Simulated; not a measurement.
# Au4Y6, a composed functional: a self-consistent calculation at fixed positions

Program: an electronic-structure code (development build), plane waves with its own PAW datasets. The cell is strained, with displaced atoms. It was generated, and needn't be a real material.

## Input

Lengths are in Å, energies in eV and positions fractional. Keys for the starting density, mixing and convergence are left out.

```yaml
crystal:
  lattice:
    - [8.371199, -0.285364, 0.101952]
    - [-0.285364, 8.401701, -0.062649]
    - [0.049426, -0.030372, 3.943253]
  atoms:
    - { symbol: Au, position: [0.612195, 0.111424, 0.945303] }
    - { symbol: Au, position: [0.902214, 0.653114, 0.978267] }
    - { symbol: Au, position: [0.368333, 0.881879, 0.07977] }
    - { symbol: Au, position: [0.096348, 0.394846, 0.967137] }
    - { symbol: "Y", position: [0.0121, 0.995543, 0.019056] }
    - { symbol: "Y", position: [0.513881, 0.484039, 0.056769] }
    - { symbol: "Y", position: [0.129361, 0.655951, 0.48088] }
    - { symbol: "Y", position: [0.336743, 0.17344, 0.47618] }
    - { symbol: "Y", position: [0.836506, 0.344119, 0.527182] }
    - { symbol: "Y", position: [0.64075, 0.837613, 0.481226] }
kpoints:
  mp_grid: { grid: [1, 1, 3], shift: [0, 0, 0] }
magnetization:
  spin_polarized: false
scf:
  occupations: { method: fermi_dirac }
hamiltonian:
  pseudopotentials: { kind: paw }
  xc: { exchange: pbe, correlation: pbe, exx: { coeff: 0.161 } }
basis:
  ecutwfc: 420
```

## Result

The hybrid ran on the mesh above. Its free energy and density were then corrected to a 2×2×5 mesh, by adding the change that a PBE run showed between the two meshes.

- Free energy: -75703.1547 eV per cell, -7570.3155 eV per atom (its zero depends on the PAW datasets)
- Valence electrons: 142
- k-points at the start of the run: 2
- Spin: not polarised

Electrons near each atom are the smooth valence density's integral over a sphere (radii in Å: Au 1.40, Y 1.40). The spheres may overlap, only waves up to 11 Å⁻¹ are summed, and the values aren't ionic charges.

| Atom | Electrons |
|---|---|
| Au 1 | 17.89 |
| Au 2 | 17.99 |
| Au 3 | 17.91 |
| Au 4 | 17.93 |
| Y 5 | 8.72 |
| Y 6 | 8.72 |
| Y 7 | 8.89 |
| Y 8 | 8.75 |
| Y 9 | 8.76 |
| Y 10 | 8.74 |

Long-wave Fourier components of the smooth valence density, as its integral over the cell times exp(-iG·r), in electrons:

| h k l | d, Å | Re | Im |
|---|---|---|---|
| 0 1 0 | 8.386 | 1.28 | 3.21 |
| 1 0 0 | 8.355 | 4.10 | -0.85 |
| 1 -1 0 | 6.130 | -31.2 | -5.87 |
| 1 1 0 | 5.728 | -29.2 | 4.22 |
| 0 2 0 | 4.193 | 3.55 | 2.93 |
| 2 0 0 | 4.177 | 16.8 | -3.64 |
| 0 0 1 | 3.942 | 40.2 | -1.74 |
| 1 -2 0 | 3.854 | -18.4 | -2.00 |
| 2 -1 0 | 3.845 | 10.5 | 0.42 |
| 1 2 0 | 3.650 | 12.6 | -4.69 |
| 2 1 0 | 3.642 | -21.8 | 4.22 |
| 1 0 1 | 3.599 | -4.72 | 6.53 |
| 0 1 -1 | 3.587 | -7.11 | 6.63 |
| 0 1 1 | 3.549 | 10.2 | -1.74 |

This state isn't known to be the ground state.
